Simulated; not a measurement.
# NaBa2ReO6, PBE: a self-consistent calculation at fixed positions

Program: an electronic-structure code (development build), plane waves with its own PAW datasets. The cell matches entry 1530581 of the Crystallography Open Database, at 1.030 times its volume per atom.

## Input

Lengths are in Å, energies in eV and positions fractional. Keys for the starting density, mixing and convergence are left out.

```yaml
crystal:
  lattice:
    - [0.0, 4.179898, 4.179898]
    - [4.179898, 0.0, 4.179898]
    - [4.179898, 4.179898, 0.0]
  atoms:
    - { symbol: Na, position: [0.5, 0.5, 0.5] }
    - { symbol: Ba, position: [0.25, 0.25, 0.25] }
    - { symbol: Ba, position: [0.75, 0.75, 0.75] }
    - { symbol: Re, position: [0.0, 0.0, 0.0] }
    - { symbol: O, position: [0.776, 0.224, 0.224] }
    - { symbol: O, position: [0.224, 0.776, 0.224] }
    - { symbol: O, position: [0.224, 0.776, 0.776] }
    - { symbol: O, position: [0.776, 0.224, 0.776] }
    - { symbol: O, position: [0.224, 0.224, 0.776] }
    - { symbol: O, position: [0.776, 0.776, 0.224] }
kpoints:
  mp_grid: { grid: [4, 4, 4], shift: [0.0, 0.0, 0.0] }
magnetization:
  spin_polarized: false
scf:
  occupations: { method: fermi_dirac }
  lower_state_search: "off"
hamiltonian:
  pseudopotentials: { kind: paw }
  xc: pbe
basis:
  ecutwfc: 420
```

## Result

- Free energy: -27666.5366 eV per cell, -2766.6537 eV per atom (its zero depends on the PAW datasets)
- Energy extrapolated to zero smearing: -27666.5366 eV per cell
- Valence electrons: 80
- k-points at the start of the run: 8
- Spin: not polarised

Electrons near each atom are the smooth valence density's integral over a sphere (radii in Å: Na 1.40, Ba 1.40, Re 1.40, O 0.95). The spheres may overlap, only waves up to 11 Å⁻¹ are summed, and the values aren't ionic charges.

| Atom | Electrons |
|---|---|
| Na 1 | 8.58 |
| Ba 2 | 7.34 |
| Ba 3 | 7.34 |
| Re 4 | 15.15 |
| O 5 | 5.73 |
| O 6 | 5.73 |
| O 7 | 5.73 |
| O 8 | 5.73 |
| O 9 | 5.73 |
| O 10 | 5.73 |

Long-wave Fourier components of the smooth valence density, as its integral over the cell times exp(-iG·r), in electrons:

| h k l | d, Å | Re | Im |
|---|---|---|---|
| 0 0 1 | 4.827 | 8.79 | 0.00 |
| 0 1 0 | 4.827 | 8.79 | 0.00 |
| 1 0 0 | 4.827 | 8.79 | 0.00 |
| 1 1 1 | 4.827 | 8.79 | 0.00 |
| 0 1 1 | 4.180 | 18.1 | 0.00 |
| 1 0 1 | 4.180 | 18.1 | 0.00 |
| 1 1 0 | 4.180 | 18.1 | 0.00 |
| 0 1 -1 | 2.956 | 13.1 | 0.00 |
| 1 0 -1 | 2.956 | 13.1 | 0.00 |
| 1 1 2 | 2.956 | 13.1 | 0.00 |
| 1 2 1 | 2.956 | 13.1 | 0.00 |
| 1 -1 0 | 2.956 | 13.1 | 0.00 |
| 2 1 1 | 2.956 | 13.1 | 0.00 |
| 0 1 2 | 2.521 | -0.86 | 0.00 |

This state isn't known to be the ground state.
